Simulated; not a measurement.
# Mn2Ir2, PBE: a self-consistent calculation at fixed positions

Program: an electronic-structure code (development build), plane waves with its own PAW datasets. The cell is strained, with displaced atoms. It was generated, and needn't be a real material.

## Input

Lengths are in Å, energies in eV and positions fractional. Keys for the starting density, mixing and convergence are left out.

```yaml
crystal:
  lattice:
    - [3.924848, 0.003458, 0.003148]
    - [0.003458, 3.919372, -0.011056]
    - [0.002975, -0.010448, 3.717129]
  atoms:
    - { symbol: Mn, position: [0.970898, 0.483686, 0.484381] }
    - { symbol: Mn, position: [0.48637, 0.014671, 0.503902] }
    - { symbol: Ir, position: [0.984117, 0.023549, 0.002192] }
    - { symbol: Ir, position: [0.495733, 0.525195, 0.011646] }
kpoints:
  mp_grid: { grid: [5, 5, 5], shift: [0.5, 0.0, 0.0] }
magnetization:
  spin_polarized: false
scf:
  occupations: { method: fermi_dirac }
  lower_state_search: "off"
hamiltonian:
  pseudopotentials: { kind: paw }
  xc: pbe
basis:
  ecutwfc: 420
```

## Result

- Free energy: -31668.1495 eV per cell, -7917.0374 eV per atom (its zero depends on the PAW datasets)
- Energy extrapolated to zero smearing: -31668.0439 eV per cell
- Valence electrons: 64
- k-points at the start of the run: 63
- Spin: not polarised

Electrons near each atom are the smooth valence density's integral over a sphere (radii in Å: Mn 1.40, Ir 1.40). The spheres may overlap, only waves up to 11 Å⁻¹ are summed, and the values aren't ionic charges.

| Atom | Electrons |
|---|---|
| Mn 1 | 14.67 |
| Mn 2 | 14.63 |
| Ir 3 | 15.99 |
| Ir 4 | 15.98 |

Long-wave Fourier components of the smooth valence density, as its integral over the cell times exp(-iG·r), in electrons:

| h k l | d, Å | Re | Im |
|---|---|---|---|
| 1 0 0 | 3.925 | -0.22 | 2.05 |
| 0 1 0 | 3.919 | 0.03 | -2.21 |
| 0 0 1 | 3.717 | 0.35 | -1.90 |
| 1 1 0 | 2.776 | -1.15 | -4.39 |
| 1 -1 0 | 2.771 | -1.73 | 1.39 |
| 0 1 -1 | 2.705 | -0.03 | 0.27 |
| 1 0 1 | 2.701 | 0.34 | -0.93 |
| 1 0 -1 | 2.697 | -0.03 | 0.36 |
| 0 1 1 | 2.689 | -0.01 | 3.67 |
| 1 1 -1 | 2.227 | 29.8 | 1.06 |
| 1 -1 1 | 2.227 | 29.5 | 5.04 |
| 1 1 1 | 2.221 | 29.1 | 1.04 |
| 1 -1 -1 | 2.216 | 29.2 | 4.95 |
| 2 0 0 | 1.962 | 24.8 | 5.22 |

This state isn't known to be the ground state.
